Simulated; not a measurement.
# Cs4Bi3Zn2, PBE: a self-consistent calculation at fixed positions

Program: an electronic-structure code (development build), plane waves with its own PAW datasets. The cell is a crystal's, with a point defect. It was generated, and needn't be a real material.

## Input

Lengths are in Å, energies in eV and positions fractional. Keys for the starting density, mixing and convergence are left out.

```yaml
crystal:
  lattice:
    - [-0.083477, 0.043724, 7.29152]
    - [7.408984, -3.694031, 3.538967]
    - [7.457314, 3.62487, -3.707652]
  atoms:
    - { symbol: Cs, position: [0.296312, 0.064, 0.649654] }
    - { symbol: Cs, position: [0.714463, 0.928046, 0.339748] }
    - { symbol: Cs, position: [0.19542, 0.665589, 0.075075] }
    - { symbol: Cs, position: [0.799468, 0.335935, 0.935407] }
    - { symbol: Bi, position: [0.286498, 0.830286, 0.397244] }
    - { symbol: Bi, position: [0.209862, 0.403462, 0.824281] }
    - { symbol: Bi, position: [0.788762, 0.601404, 0.173401] }
    - { symbol: Zn, position: [0.24776, 0.503472, 0.497087] }
    - { symbol: Zn, position: [0.754085, 0.495909, 0.506671] }
kpoints:
  mp_grid: { grid: [4, 3, 3], shift: [0.0, 0.0, 0.5] }
magnetization:
  spin_polarized: false
scf:
  occupations: { method: cold, width: 0.0385 }
  lower_state_search: "off"
hamiltonian:
  pseudopotentials: { kind: paw }
  xc: pbe
basis:
  ecutwfc: 420
```

## Result

- Free energy: -66511.3477 eV per cell, -7390.1497 eV per atom (its zero depends on the PAW datasets)
- Energy extrapolated to zero smearing: -66511.3480 eV per cell
- Valence electrons: 105
- k-points at the start of the run: 19
- Spin: not polarised

Electrons near each atom are the smooth valence density's integral over a sphere (radii in Å: Cs 1.40, Bi 1.40, Zn 1.40). The spheres may overlap, only waves up to 11 Å⁻¹ are summed, and the values aren't ionic charges.

| Atom | Electrons |
|---|---|
| Cs 1 | 6.71 |
| Cs 2 | 6.71 |
| Cs 3 | 6.71 |
| Cs 4 | 6.72 |
| Bi 5 | 12.89 |
| Bi 6 | 12.88 |
| Bi 7 | 12.90 |
| Zn 8 | 11.04 |
| Zn 9 | 11.02 |

Long-wave Fourier components of the smooth valence density, as its integral over the cell times exp(-iG·r), in electrons:

| h k l | d, Å | Re | Im |
|---|---|---|---|
| 0 1 1 | 7.431 | 24.5 | -13.8 |
| 0 1 0 | 6.621 | -31.6 | 12.1 |
| 1 0 -1 | 6.604 | -8.95 | 9.62 |
| 0 0 1 | 6.573 | -15.7 | -8.28 |
| 1 1 0 | 6.487 | -9.97 | -8.44 |
| 1 0 0 | 5.211 | 4.34 | -11.5 |
| 1 1 -1 | 5.149 | 2.14 | 11.9 |
| 1 -1 -1 | 4.313 | 12.7 | -3.41 |
| 1 0 -2 | 4.252 | -12.2 | -0.58 |
| 1 1 1 | 4.222 | -10.8 | 1.04 |
| 1 2 0 | 4.214 | 12.0 | 2.78 |
| 1 -1 -2 | 4.141 | 6.93 | 7.39 |
| 0 2 1 | 4.128 | -29.5 | -2.89 |
| 0 1 2 | 4.093 | -10.5 | 6.90 |

This state isn't known to be the ground state.
